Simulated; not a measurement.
# Mg12Ba12Ge12, a composed functional: a self-consistent calculation at fixed positions

Program: an electronic-structure code (development build), plane waves with its own PAW datasets. The cell is a slab in vacuum. It was generated, and needn't be a real material.

## Input

Lengths are in Å, energies in eV and positions fractional. Keys for the starting density, mixing and convergence are left out.

```yaml
crystal:
  lattice:
    - [7.975704, 0.0, 0.0]
    - [0.00289, -4.673598, 0.0]
    - [0.0, 0.0, 39.972466]
  atoms:
    - { symbol: Mg, position: [0.999253, 0.977664, 0.029494] }
    - { symbol: Mg, position: [0.001701, 0.010963, 0.146494] }
    - { symbol: Mg, position: [0.994813, 0.995306, 0.263435] }
    - { symbol: Mg, position: [0.003527, 0.987065, 0.380303] }
    - { symbol: Mg, position: [0.996234, 0.003365, 0.496945] }
    - { symbol: Mg, position: [0.000733, 0.993096, 0.615162] }
    - { symbol: Mg, position: [0.999684, 0.493759, 0.08796] }
    - { symbol: Mg, position: [0.999555, 0.500241, 0.204544] }
    - { symbol: Mg, position: [0.003561, 0.502739, 0.321466] }
    - { symbol: Mg, position: [0.999966, 0.499029, 0.439626] }
    - { symbol: Mg, position: [0.996805, 0.501365, 0.557013] }
    - { symbol: Mg, position: [0.000206, 0.491237, 0.673111] }
    - { symbol: Ba, position: [0.664769, 0.989185, 0.087468] }
    - { symbol: Ba, position: [0.654653, 0.002287, 0.205472] }
    - { symbol: Ba, position: [0.65679, 0.999729, 0.321591] }
    - { symbol: Ba, position: [0.66429, 0.996554, 0.436753] }
    - { symbol: Ba, position: [0.666858, 0.999347, 0.557203] }
    - { symbol: Ba, position: [0.659625, 0.996742, 0.672919] }
    - { symbol: Ba, position: [0.341377, 0.499539, 0.028742] }
    - { symbol: Ba, position: [0.336837, 0.499978, 0.146969] }
    - { symbol: Ba, position: [0.338278, 0.496679, 0.262848] }
    - { symbol: Ba, position: [0.329447, 0.507674, 0.379247] }
    - { symbol: Ba, position: [0.341984, 0.482798, 0.497522] }
    - { symbol: Ba, position: [0.342746, 0.50018, 0.613738] }
    - { symbol: Ge, position: [0.203521, 0.995863, 0.088083] }
    - { symbol: Ge, position: [0.216112, 0.999405, 0.2039] }
    - { symbol: Ge, position: [0.213486, 0.000657, 0.321168] }
    - { symbol: Ge, position: [0.206982, 0.99561, 0.438936] }
    - { symbol: Ge, position: [0.196623, 0.996479, 0.556226] }
    - { symbol: Ge, position: [0.203114, 0.995019, 0.671659] }
    - { symbol: Ge, position: [0.795012, 0.498401, 0.029282] }
    - { symbol: Ge, position: [0.802689, 0.495341, 0.145063] }
    - { symbol: Ge, position: [0.787319, 0.499932, 0.262602] }
    - { symbol: Ge, position: [0.790853, 0.501833, 0.38095] }
    - { symbol: Ge, position: [0.791284, 0.49119, 0.495946] }
    - { symbol: Ge, position: [0.797819, 0.491271, 0.615896] }
kpoints:
  mp_grid: { grid: [3, 4, 1], shift: [0.5, 0.0, 0.0] }
magnetization:
  spin_polarized: false
scf:
  occupations: { method: fermi_dirac }
  lower_state_search: "off"
hamiltonian:
  pseudopotentials: { kind: paw }
  xc: { exchange: r2scan, correlation: pbesol }
basis:
  ecutwfc: 500
```

## Result

- Free energy: -146554.4248 eV per cell, -4070.9562 eV per atom (its zero depends on the PAW datasets)
- Energy extrapolated to zero smearing: -146554.3064 eV per cell
- Valence electrons: 408
- k-points at the start of the run: 7
- Spin: not polarised

Electrons near each atom are the smooth valence density's integral over a sphere (radii in Å: Mg 1.40, Ba 1.40, Ge 1.40). The spheres may overlap, only waves up to 11 Å⁻¹ are summed, and the values aren't ionic charges.

| Atom | Electrons |
|---|---|
| Mg 1 | 8.80 |
| Mg 2 | 8.87 |
| Mg 3 | 8.83 |
| Mg 4 | 8.85 |
| Mg 5 | 8.86 |
| Mg 6 | 8.90 |
| Mg 7 | 8.89 |
| Mg 8 | 8.84 |
| Mg 9 | 8.84 |
| Mg 10 | 8.86 |
| Mg 11 | 8.86 |
| Mg 12 | 8.80 |
| Ba 13 | 7.37 |
| Ba 14 | 7.36 |
| Ba 15 | 7.35 |
| Ba 16 | 7.37 |
| Ba 17 | 7.37 |
| Ba 18 | 7.34 |
| Ba 19 | 7.34 |
| Ba 20 | 7.36 |
| Ba 21 | 7.36 |
| Ba 22 | 7.37 |
| Ba 23 | 7.36 |
| Ba 24 | 7.37 |
| Ge 25 | 12.94 |
| Ge 26 | 12.95 |
| Ge 27 | 12.96 |
| Ge 28 | 12.95 |
| Ge 29 | 12.96 |
| Ge 30 | 12.80 |
| Ge 31 | 12.78 |
| Ge 32 | 12.97 |
| Ge 33 | 12.96 |
| Ge 34 | 12.95 |
| Ge 35 | 12.95 |
| Ge 36 | 12.97 |

Long-wave Fourier components of the smooth valence density, as the integral over the cell of the density times exp(-iG·r), in electrons:

| h k l | d, Å | Re | Im |
|---|---|---|---|
| 0 0 1 | 39.972 | -88.1 | -120 |
| 0 0 2 | 19.986 | 25.8 | -85.4 |
| 0 0 3 | 13.324 | 20.1 | -6.82 |
| 0 0 4 | 9.993 | -23.6 | -14.3 |
| 0 0 5 | 7.995 | -0.34 | -40.7 |
| 1 0 0 | 7.976 | 103 | 0.08 |
| 1 0 1 | 7.822 | -20.4 | -24.5 |
| 1 0 -1 | 7.822 | -24.3 | 32.0 |
| 1 0 2 | 7.408 | 7.22 | -16.8 |
| 1 0 -2 | 7.408 | 10.8 | 31.3 |
| 1 0 3 | 6.843 | 2.78 | -2.34 |
| 1 0 -3 | 6.843 | 6.09 | 4.45 |
| 0 0 6 | 6.662 | 15.7 | -10.3 |
| 1 0 4 | 6.234 | -4.34 | -0.17 |

This state isn't known to be the ground state.
